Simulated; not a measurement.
# FeO2H2, a composed functional: a self-consistent calculation at fixed positions

Program: an electronic-structure code (development build), plane waves with its own PAW datasets. The cell is a known structure type with other elements put in, at an estimated volume. It was generated, and needn't be a real material.

## Input

Lengths are in Å, energies in eV and positions fractional. Keys for the starting density, mixing and convergence are left out.

```yaml
crystal:
  lattice:
    - [1.61814863, 2.80271635, 0.0]
    - [-1.61814863, 2.80271635, 0.0]
    - [0.0, 0.0, 4.40395351]
  atoms:
    - { symbol: Fe, position: [0.0, 0.0, 0.0], spin: 4.0 }
    - { symbol: O, position: [0.3333, 0.3334, 0.2346] }
    - { symbol: O, position: [0.6667, 0.6666, 0.7654] }
    - { symbol: H, position: [0.3333, 0.3334, 0.428] }
    - { symbol: H, position: [0.6667, 0.6666, 0.572] }
kpoints:
  mp_grid: { grid: [6, 6, 4], shift: [0, 0, 0] }
magnetization:
  spin_polarized: true
scf:
  occupations: { method: fermi_dirac }
hamiltonian:
  pseudopotentials: { kind: paw }
  xc:
    exchange: pbe
    correlation: pbe
    exx: { coeff: 0.409, omega: 0.238 }
basis:
  ecutwfc: 420
```

## Result

- Free energy: -5645.8955 eV per cell, -1129.1791 eV per atom (its zero depends on the PAW datasets)
- Energy extrapolated to zero smearing: -5645.8955 eV per cell
- Valence electrons: 30
- k-points at the start of the run: 47
- Spin: collinear
- Total spin moment of the cell: about 4.0 μB

Electrons near each atom are the smooth valence density's integral over a sphere (radii in Å: Fe 1.40, O 0.95, H 0.66). The spheres may overlap, only waves up to 11 Å⁻¹ are summed, and the values aren't ionic charges. The spin moments are the program's own, from other spheres that don't overlap.

| Atom | Electrons | Spin moment, μB |
|---|---|---|
| Fe 1 | 15.34 | 3.57 |
| O 2 | 6.05 | 0.03 |
| O 3 | 6.05 | 0.03 |
| H 4 | 1.43 | 0.00 |
| H 5 | 1.43 | 0.00 |

Long-wave Fourier components of the smooth valence density, as its integral over the cell times exp(-iG·r), in electrons:

| h k l | d, Å | Re | Im |
|---|---|---|---|
| 0 0 1 | 4.404 | 13.0 | 0.00 |
| 1 0 0 | 2.803 | 6.14 | 0.00 |
| 1 1 0 | 2.803 | 6.14 | 0.00 |
| 0 1 0 | 2.803 | 6.13 | 0.00 |
| 1 0 1 | 2.365 | 2.92 | 0.00 |
| 1 0 -1 | 2.365 | 16.7 | 0.00 |
| 1 1 1 | 2.365 | 16.7 | 0.00 |
| 1 1 -1 | 2.365 | 2.92 | 0.00 |
| 0 1 1 | 2.365 | 2.93 | 0.00 |
| 0 1 -1 | 2.365 | 16.7 | 0.00 |
| 0 0 2 | 2.202 | 2.56 | 0.00 |
| 1 0 2 | 1.732 | 9.10 | 0.00 |
| 1 0 -2 | 1.732 | 9.86 | 0.00 |
| 1 1 2 | 1.732 | 9.86 | 0.00 |

This state isn't known to be the ground state.
